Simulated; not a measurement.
# B2Pb3Te2S4, PBEsol with spin-orbit coupling: a self-consistent calculation at fixed positions

Program: an electronic-structure code (development build), plane waves with its own PAW datasets. The cell is a known structure type with other elements put in, at an estimated volume. It was generated, and needn't be a real material.

## Input

Lengths are in Å, energies in eV and positions fractional. Keys for the starting density, mixing and convergence are left out.

```yaml
crystal:
  lattice:
    - [3.968045, 0.0, 0.0]
    - [-1.984022, 3.436436, 0.0]
    - [-1.984022, 1.145476, 19.058542]
  atoms:
    - { symbol: B, position: [0.05416, 0.94584, 0.16248] }
    - { symbol: B, position: [0.94584, 0.05416, 0.83752] }
    - { symbol: Pb, position: [0.77739, 0.22261, 0.33217] }
    - { symbol: Pb, position: [0.22261, 0.77739, 0.66783] }
    - { symbol: Pb, position: [0.5, 0.5, 0.5] }
    - { symbol: Te, position: [0.69161, 0.30839, 0.07483] }
    - { symbol: Te, position: [0.30839, 0.69161, 0.92517] }
    - { symbol: S, position: [0.41621, 0.58379, 0.24863] }
    - { symbol: S, position: [0.58379, 0.41621, 0.75137] }
    - { symbol: S, position: [0.13877, 0.86123, 0.41631] }
    - { symbol: S, position: [0.86123, 0.13877, 0.58369] }
kpoints:
  mp_grid: { grid: [5, 5, 1], shift: [0.5, 0.5, 0.5] }
magnetization:
  noncollinear: true
  spin_orbit: true
scf:
  occupations: { method: fermi_dirac, width: 0.0292 }
hamiltonian:
  pseudopotentials: { kind: paw_fr }
  xc: pbesol
basis:
  ecutwfc: 420
```

## Result

- Free energy: -53025.6450 eV per cell, -4820.5132 eV per atom (its zero depends on the PAW datasets)
- Energy extrapolated to zero smearing: -53025.6376 eV per cell
- Valence electrons: 104
- k-points at the start of the run: 9
- Spin: spinor wavefunctions, with every site's spin moment under 0.01 μB

Electrons near each atom are the smooth valence density's integral over a sphere (radii in Å: B 1.15, Pb 1.40, Te 1.40, S 1.32). The spheres may overlap, only waves up to 11 Å⁻¹ are summed, and the values aren't ionic charges.

| Atom | Electrons |
|---|---|
| B 1 | 1.94 |
| B 2 | 1.94 |
| Pb 3 | 12.02 |
| Pb 4 | 12.02 |
| Pb 5 | 12.05 |
| Te 6 | 13.85 |
| Te 7 | 13.85 |
| S 8 | 5.12 |
| S 9 | 5.12 |
| S 10 | 5.34 |
| S 11 | 5.34 |

Long-wave Fourier components of the smooth valence density, as its integral over the cell times exp(-iG·r), in electrons:

| h k l | d, Å | Re | Im |
|---|---|---|---|
| 0 0 1 | 19.058 | -6.19 | 0.00 |
| 0 0 2 | 9.529 | 9.27 | 0.00 |
| 0 0 3 | 6.353 | 11.2 | 0.00 |
| 0 0 4 | 4.765 | -5.32 | 0.00 |
| 0 0 5 | 3.812 | -26.8 | 0.00 |
| 1 0 0 | 3.430 | -11.6 | 0.00 |
| 1 -1 -1 | 3.430 | -11.7 | 0.00 |
| 0 1 0 | 3.430 | -11.6 | 0.00 |
| 1 0 -1 | 3.412 | -18.5 | 0.00 |
| 1 -1 0 | 3.412 | -18.5 | 0.00 |
| 0 1 1 | 3.412 | -18.5 | 0.00 |
| 1 0 1 | 3.341 | 14.8 | 0.00 |
| 1 -1 -2 | 3.341 | 14.8 | 0.00 |
| 0 1 -1 | 3.341 | 14.8 | 0.00 |

This state isn't known to be the ground state.
